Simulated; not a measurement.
# NaSn2As2, HSE06: a self-consistent calculation at fixed positions

Program: an electronic-structure code (development build), plane waves with its own PAW datasets. The cell matches entry 1008731 of the Crystallography Open Database, at 1.032 times its volume per atom.

## Input

Lengths are in Å, energies in eV and positions fractional. Keys for the starting density, mixing and convergence are left out.

```yaml
crystal:
  lattice:
    - [4.048179, 0.0, 0.0]
    - [-2.02409, 3.505829, 0.0]
    - [-2.02409, 1.168606, 9.290461]
  atoms:
    - { symbol: Na, position: [0.0, 0.0, 0.0] }
    - { symbol: Sn, position: [0.2103, 0.7897, 0.6309] }
    - { symbol: Sn, position: [0.7897, 0.2103, 0.3691] }
    - { symbol: As, position: [0.4074, 0.5926, 0.2222] }
    - { symbol: As, position: [0.5926, 0.4074, 0.7778] }
kpoints:
  mp_grid: { grid: [4, 4, 1], shift: [0, 0, 0] }
magnetization:
  spin_polarized: false
scf:
  occupations: { method: gaussian, width: 0.1213 }
hamiltonian:
  pseudopotentials: { kind: paw }
  xc: hse06
basis:
  ecutwfc: 420
```

## Result

The hybrid ran on the mesh above. Its free energy and density were then corrected to a 5×5×2 mesh, by adding the change that a PBE run showed between the two meshes.

- Free energy: -23259.1561 eV per cell, -4651.8312 eV per atom (its zero depends on the PAW datasets)
- Valence electrons: 67
- k-points at the start of the run: 7
- Spin: not polarised

Electrons near each atom are the smooth valence density's integral over a sphere (radii in Å: Na 1.40, Sn 1.40, As 1.40). The spheres may overlap, only waves up to 11 Å⁻¹ are summed, and the values aren't ionic charges.

| Atom | Electrons |
|---|---|
| Na 1 | 8.23 |
| Sn 2 | 12.18 |
| Sn 3 | 12.18 |
| As 4 | 14.05 |
| As 5 | 14.05 |

Long-wave Fourier components of the smooth valence density, as its integral over the cell times exp(-iG·r), in electrons:

| h k l | d, Å | Re | Im |
|---|---|---|---|
| 0 0 1 | 9.290 | -4.22 | 0.00 |
| 0 0 2 | 4.645 | -17.4 | 0.00 |
| 1 0 0 | 3.478 | -6.93 | 0.00 |
| 1 -1 -1 | 3.478 | -6.94 | 0.00 |
| 0 1 0 | 3.478 | -6.93 | 0.00 |
| 1 0 -1 | 3.400 | -0.19 | 0.00 |
| 1 -1 0 | 3.400 | -0.16 | 0.00 |
| 0 1 1 | 3.400 | -0.19 | 0.00 |
| 1 0 1 | 3.132 | 1.62 | 0.00 |
| 1 -1 -2 | 3.132 | 1.65 | 0.00 |
| 0 1 -1 | 3.132 | 1.62 | 0.00 |
| 0 0 3 | 3.097 | 9.39 | 0.00 |
| 1 0 -2 | 2.968 | 41.3 | 0.00 |
| 0 1 2 | 2.968 | 41.3 | 0.00 |

This state isn't known to be the ground state.
